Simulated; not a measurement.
# F6CdSn, PBEsol: a self-consistent calculation at fixed positions

Program: an electronic-structure code (development build), plane waves with its own PAW datasets. The cell is strained, with displaced atoms. It was generated, and needn't be a real material.

## Input

Lengths are in Å, energies in eV and positions fractional. Keys for the starting density, mixing and convergence are left out.

```yaml
crystal:
  lattice:
    - [5.391133, 0.011818, 0.019229]
    - [-2.685332, 4.623494, 0.01034]
    - [0.010449, -3.065569, 4.815473]
  atoms:
    - { symbol: F, position: [0.427302, 0.235607, 0.244525] }
    - { symbol: F, position: [0.031511, 0.446521, 0.262696] }
    - { symbol: F, position: [0.819299, 0.82865, 0.245151] }
    - { symbol: F, position: [0.580085, 0.769519, 0.753198] }
    - { symbol: F, position: [0.975284, 0.572365, 0.763542] }
    - { symbol: F, position: [0.168111, 0.140341, 0.735931] }
    - { symbol: Cd, position: [0.507396, 0.012627, 0.512102] }
    - { symbol: Sn, position: [0.004511, 0.004379, 0.011807] }
kpoints:
  mp_grid: { grid: [4, 5, 4], shift: [0.0, 0.0, 0.0] }
magnetization:
  spin_polarized: false
scf:
  occupations: { method: fermi_dirac }
  lower_state_search: "off"
hamiltonian:
  pseudopotentials: { kind: paw }
  xc: pbesol
basis:
  ecutwfc: 420
```

## Result

- Free energy: -18937.4834 eV per cell, -2367.1854 eV per atom (its zero depends on the PAW datasets)
- Energy extrapolated to zero smearing: -18937.4834 eV per cell
- Valence electrons: 76
- k-points at the start of the run: 42
- Spin: not polarised

Electrons near each atom are the smooth valence density's integral over a sphere (radii in Å: F 0.96, Cd 1.40, Sn 1.40). The spheres may overlap, only waves up to 11 Å⁻¹ are summed, and the values aren't ionic charges.

| Atom | Electrons |
|---|---|
| F 1 | 6.65 |
| F 2 | 6.65 |
| F 3 | 6.68 |
| F 4 | 6.64 |
| F 5 | 6.68 |
| F 6 | 6.66 |
| Cd 7 | 18.25 |
| Sn 8 | 12.61 |

Long-wave Fourier components of the smooth valence density, as its integral over the cell times exp(-iG·r), in electrons:

| h k l | d, Å | Re | Im |
|---|---|---|---|
| 0 0 1 | 4.829 | -5.93 | 0.48 |
| 1 0 0 | 4.456 | 1.13 | 0.68 |
| 1 -1 0 | 4.425 | 0.65 | -1.70 |
| 0 1 -1 | 4.399 | 0.87 | -0.07 |
| 1 -1 1 | 3.916 | 21.2 | -1.66 |
| 0 1 0 | 3.916 | 21.6 | -0.15 |
| 1 0 -1 | 3.905 | 21.3 | 1.09 |
| 1 0 1 | 2.876 | 22.9 | -1.19 |
| 1 -1 -1 | 2.855 | 23.3 | 1.32 |
| 0 1 -2 | 2.841 | 24.3 | 3.04 |
| 2 -1 0 | 2.696 | 8.18 | -0.34 |
| 1 1 -1 | 2.683 | 4.47 | -0.76 |
| 1 -2 1 | 2.673 | 6.35 | 0.78 |
| 0 1 1 | 2.465 | -10.3 | 2.94 |

This state isn't known to be the ground state.
